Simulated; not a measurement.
# Pb4F4Cl4, PBE: a self-consistent calculation at fixed positions

Program: an electronic-structure code (development build), plane waves with its own PAW datasets. The cell is a slab in vacuum. It was generated, and needn't be a real material.

## Input

Lengths are in Å, energies in eV and positions fractional. Keys for the starting density, mixing and convergence are left out.

```yaml
crystal:
  lattice:
    - [7.161313, 0.0, 0.0]
    - [0.082914, 4.063676, 0.0]
    - [0.0, 0.0, 20.963619]
  atoms:
    - { symbol: Pb, position: [0.205178, 0.999501, 0.047023] }
    - { symbol: Pb, position: [0.197986, 0.998064, 0.248455] }
    - { symbol: Pb, position: [0.782067, 0.493047, 0.162946] }
    - { symbol: Pb, position: [0.802666, 0.54197, 0.333656] }
    - { symbol: F, position: [0.657155, 0.025285, 0.051548] }
    - { symbol: F, position: [0.658249, 0.996753, 0.23744] }
    - { symbol: F, position: [0.363684, 0.474066, 0.133072] }
    - { symbol: F, position: [0.341247, 0.613723, 0.350767] }
    - { symbol: Cl, position: [0.00841, 0.046074, 0.15502] }
    - { symbol: Cl, position: [0.01874, 0.0668, 0.348518] }
    - { symbol: Cl, position: [0.991752, 0.559643, 0.045362] }
    - { symbol: Cl, position: [0.003949, 0.543697, 0.243893] }
kpoints:
  mp_grid: { grid: [3, 5, 1], shift: [0.5, 0.0, 0.0] }
magnetization:
  spin_polarized: false
scf:
  occupations: { method: fermi_dirac }
  lower_state_search: "off"
hamiltonian:
  pseudopotentials: { kind: paw }
  xc: pbe
basis:
  ecutwfc: 420
```

## Result

- Free energy: -55174.1491 eV per cell, -4597.8458 eV per atom (its zero depends on the PAW datasets)
- Energy extrapolated to zero smearing: -55174.1374 eV per cell
- Valence electrons: 112
- k-points at the start of the run: 8
- Spin: not polarised

Electrons near each atom are the smooth valence density's integral over a sphere (radii in Å: Pb 1.40, F 0.96, Cl 1.28). The spheres may overlap, only waves up to 11 Å⁻¹ are summed, and the values aren't ionic charges.

| Atom | Electrons |
|---|---|
| Pb 1 | 11.89 |
| Pb 2 | 12.17 |
| Pb 3 | 12.02 |
| Pb 4 | 11.99 |
| F 5 | 6.58 |
| F 6 | 6.62 |
| F 7 | 6.59 |
| F 8 | 6.59 |
| Cl 9 | 6.54 |
| Cl 10 | 6.37 |
| Cl 11 | 6.33 |
| Cl 12 | 6.73 |

Long-wave Fourier components of the smooth valence density, as its integral over the cell times exp(-iG·r), in electrons:

| h k l | d, Å | Re | Im |
|---|---|---|---|
| 0 0 1 | 20.964 | 28.1 | -81.5 |
| 0 0 2 | 10.482 | -24.2 | -17.4 |
| 1 0 0 | 7.160 | 22.2 | -0.18 |
| 0 0 3 | 6.988 | 13.9 | -5.33 |
| 1 0 1 | 6.776 | 6.84 | -20.4 |
| 1 0 -1 | 6.776 | 0.72 | 12.6 |
| 1 0 2 | 5.912 | -7.18 | -7.24 |
| 1 0 -2 | 5.912 | -6.26 | -6.22 |
| 0 0 4 | 5.241 | -1.33 | -21.0 |
| 1 0 3 | 5.001 | 2.11 | -3.06 |
| 1 0 -3 | 5.001 | 7.37 | -8.81 |
| 1 0 4 | 4.229 | -3.02 | -10.1 |
| 1 0 -4 | 4.229 | 10.3 | -3.18 |
| 0 0 5 | 4.193 | 1.72 | -2.28 |

This state isn't known to be the ground state.
